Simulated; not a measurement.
# Mn2Cr4O8, a composed functional: a self-consistent calculation at fixed positions

Program: an electronic-structure code (development build), plane waves with its own PAW datasets. The cell is a known structure type with other elements put in, at an estimated volume. It was generated, and needn't be a real material.

## Input

Lengths are in Å, energies in eV and positions fractional. Keys for the starting density, mixing and convergence are left out.

```yaml
crystal:
  lattice:
    - [0.0, 3.91924748, 3.91924748]
    - [3.91924748, 0.0, 3.91924748]
    - [3.91924748, 3.91924748, 0.0]
  atoms:
    - { symbol: Mn, position: [0.125, 0.125, 0.125] }
    - { symbol: Mn, position: [0.875, 0.875, 0.875] }
    - { symbol: Cr, position: [0.5, 0.5, 0.5] }
    - { symbol: Cr, position: [0.0, 0.5, 0.5] }
    - { symbol: Cr, position: [0.5, 0.5, 0.0] }
    - { symbol: Cr, position: [0.5, 0.0, 0.5] }
    - { symbol: O, position: [0.2654, 0.2654, 0.2654] }
    - { symbol: O, position: [0.2962, 0.7346, 0.7346] }
    - { symbol: O, position: [0.2654, 0.2654, 0.7038] }
    - { symbol: O, position: [0.7346, 0.2962, 0.7346] }
    - { symbol: O, position: [0.7038, 0.2654, 0.2654] }
    - { symbol: O, position: [0.7346, 0.7346, 0.7346] }
    - { symbol: O, position: [0.2654, 0.7038, 0.2654] }
    - { symbol: O, position: [0.7346, 0.7346, 0.2962] }
kpoints:
  mp_grid: { grid: [4, 4, 4], shift: [0.0, 0.0, 0.0] }
magnetization:
  spin_polarized: false
scf:
  occupations: { method: fermi_dirac }
  lower_state_search: "off"
hamiltonian:
  pseudopotentials: { kind: paw }
  xc: { exchange: rpw86, correlation: pbe }
basis:
  ecutwfc: 420
```

## Result

- Free energy: -26029.4110 eV per cell, -1859.2436 eV per atom (its zero depends on the PAW datasets)
- Energy extrapolated to zero smearing: -26029.0803 eV per cell
- Valence electrons: 134
- k-points at the start of the run: 8
- Spin: not polarised

Electrons near each atom are the smooth valence density's integral over a sphere (radii in Å: Mn 1.40, Cr 1.40, O 0.95). The spheres may overlap, only waves up to 11 Å⁻¹ are summed, and the values aren't ionic charges.

| Atom | Electrons |
|---|---|
| Mn 1 | 15.32 |
| Mn 2 | 15.32 |
| Cr 3 | 15.74 |
| Cr 4 | 15.74 |
| Cr 5 | 15.74 |
| Cr 6 | 15.74 |
| O 7 | 5.95 |
| O 8 | 5.95 |
| O 9 | 5.95 |
| O 10 | 5.95 |
| O 11 | 5.95 |
| O 12 | 5.95 |
| O 13 | 5.95 |
| O 14 | 5.95 |

Long-wave Fourier components of the smooth valence density, as its integral over the cell times exp(-iG·r), in electrons:

| h k l | d, Å | Re | Im |
|---|---|---|---|
| 0 1 0 | 4.526 | -11.3 | 0.00 |
| 1 0 0 | 4.526 | -11.3 | 0.00 |
| 0 0 1 | 4.526 | -11.3 | 0.00 |
| 1 1 1 | 4.526 | 11.3 | 0.00 |
| 0 1 -1 | 2.771 | 21.0 | 0.00 |
| 1 0 -1 | 2.771 | 21.0 | 0.00 |
| 1 2 1 | 2.771 | -21.0 | 0.00 |
| 1 -1 0 | 2.771 | 21.0 | 0.00 |
| 2 1 1 | 2.771 | -21.0 | 0.00 |
| 1 1 2 | 2.771 | -21.0 | 0.00 |
| 0 2 1 | 2.363 | -26.7 | 0.00 |
| 1 1 -1 | 2.363 | 26.7 | 0.00 |
| 1 2 0 | 2.363 | -26.7 | 0.00 |
| 1 -1 1 | 2.363 | 26.7 | 0.00 |

This state isn't known to be the ground state.
